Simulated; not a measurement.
# LaF, a composed functional: a self-consistent calculation at fixed positions

Program: an electronic-structure code (development build), plane waves with its own PAW datasets. The cell is a known structure type with other elements put in, at an estimated volume. It was generated, and needn't be a real material.

## Input

Lengths are in Å, energies in eV and positions fractional. Keys for the starting density, mixing and convergence are left out.

```yaml
crystal:
  lattice:
    - [3.472129, 0.0, 0.0]
    - [0.0, 3.472129, 0.0]
    - [0.0, 0.0, 3.472129]
  atoms:
    - { symbol: La, position: [0.5, 0.5, 0.5] }
    - { symbol: F, position: [0.0, 0.0, 0.0] }
kpoints:
  mp_grid: { grid: [5, 5, 5], shift: [0.5, 0.5, 0.5] }
magnetization:
  spin_polarized: false
scf:
  occupations: { method: fermi_dirac, width: 0.0185 }
  lower_state_search: "off"
hamiltonian:
  pseudopotentials: { kind: paw }
  xc: { exchange: { pbe: 0.74, rpbe: 0.26 }, correlation: pbesol }
basis:
  ecutwfc: 420
```

## Result

- Free energy: -7074.6983 eV per cell, -3537.3492 eV per atom (its zero depends on the PAW datasets)
- Energy extrapolated to zero smearing: -7074.6945 eV per cell
- Valence electrons: 18
- k-points at the start of the run: 10
- Spin: not polarised

Electrons near each atom are the smooth valence density's integral over a sphere (radii in Å: La 1.40, F 0.96). The spheres may overlap, only waves up to 11 Å⁻¹ are summed, and the values aren't ionic charges.

| Atom | Electrons |
|---|---|
| La 1 | 8.36 |
| F 2 | 6.62 |

Long-wave Fourier components of the smooth valence density, as its integral over the cell times exp(-iG·r), in electrons:

| h k l | d, Å | Re | Im |
|---|---|---|---|
| 0 0 1 | 3.472 | 0.77 | 0.00 |
| 0 1 0 | 3.472 | 0.77 | 0.00 |
| 1 0 0 | 3.472 | 0.77 | 0.00 |
| 0 1 1 | 2.455 | 7.44 | 0.00 |
| 0 1 -1 | 2.455 | 7.44 | 0.00 |
| 1 0 1 | 2.455 | 7.44 | 0.00 |
| 1 0 -1 | 2.455 | 7.44 | 0.00 |
| 1 1 0 | 2.455 | 7.44 | 0.00 |
| 1 -1 0 | 2.455 | 7.44 | 0.00 |
| 1 1 1 | 2.005 | 2.68 | 0.00 |
| 1 1 -1 | 2.005 | 2.68 | 0.00 |
| 1 -1 1 | 2.005 | 2.68 | 0.00 |
| 1 -1 -1 | 2.005 | 2.68 | 0.00 |
| 0 0 2 | 1.736 | 4.13 | 0.00 |

This state isn't known to be the ground state.
